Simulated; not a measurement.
# NdPb3, a composed functional: a self-consistent calculation at fixed positions

Program: an electronic-structure code (development build), plane waves with its own PAW datasets. The cell matches entry 1523882 of the Crystallography Open Database, at 1.022 times its volume per atom.

## Input

Lengths are in Å, energies in eV and positions fractional. Keys for the starting density, mixing and convergence are left out.

```yaml
crystal:
  lattice:
    - [4.887199, 0.0, 0.0]
    - [0.0, 4.887199, 0.0]
    - [0.0, 0.0, 4.887199]
  atoms:
    - { symbol: Nd, position: [0.0, 0.0, 0.0], spin: 3.0 }
    - { symbol: Pb, position: [0.0, 0.5, 0.5] }
    - { symbol: Pb, position: [0.5, 0.0, 0.5] }
    - { symbol: Pb, position: [0.5, 0.5, 0.0] }
kpoints:
  mp_grid: { grid: [2, 2, 2], shift: [0, 0, 0] }
magnetization:
  spin_polarized: true
scf:
  occupations: { method: fermi_dirac }
hamiltonian:
  pseudopotentials: { kind: paw }
  xc:
    exchange: pbe
    correlation: pbe
    exx: { coeff: 0.174, omega: 0.142 }
basis:
  ecutwfc: 420
```

## Result

The hybrid ran on the mesh above. Its free energy and density were then corrected to a 4×4×4 mesh, by adding the change that a PBE run showed between the two meshes.

- Free energy: -43061.2033 eV per cell, -10765.3008 eV per atom (its zero depends on the PAW datasets)
- Valence electrons: 56
- Spin: collinear
- Total spin moment of the cell: about 3.1 μB

Electrons near each atom are the smooth valence density's integral over a sphere (radii in Å: Nd 1.40, Pb 1.40). The spheres may overlap, only waves up to 11 Å⁻¹ are summed, and the values aren't ionic charges. The spin moments are the program's own, from other spheres that don't overlap.

| Atom | Electrons | Spin moment, μB |
|---|---|---|
| Nd 1 | 11.52 | 3.40 |
| Pb 2 | 12.05 | 0.02 |
| Pb 3 | 12.05 | 0.02 |
| Pb 4 | 12.05 | 0.02 |

Long-wave Fourier components of the smooth valence density, as its integral over the cell times exp(-iG·r), in electrons:

| h k l | d, Å | Re | Im |
|---|---|---|---|
| 0 0 1 | 4.887 | -0.66 | 0.00 |
| 0 1 0 | 4.887 | -0.66 | 0.00 |
| 1 0 0 | 4.887 | -0.66 | 0.00 |
| 0 1 1 | 3.456 | -0.97 | 0.00 |
| 0 1 -1 | 3.456 | -0.95 | 0.00 |
| 1 0 1 | 3.456 | -0.95 | 0.00 |
| 1 0 -1 | 3.456 | -0.97 | 0.00 |
| 1 1 0 | 3.456 | -0.97 | 0.00 |
| 1 -1 0 | 3.456 | -0.95 | 0.00 |
| 1 1 1 | 2.822 | 27.0 | 0.00 |
| 1 1 -1 | 2.822 | 27.0 | 0.00 |
| 1 -1 1 | 2.822 | 27.0 | 0.00 |
| 1 -1 -1 | 2.822 | 27.0 | 0.00 |
| 0 0 2 | 2.444 | 22.3 | 0.00 |

A later search on this cell and these settings reached a lower state, so the state above isn't the ground state. An open f shell has many self-consistent states, and a run often ends in a higher one.
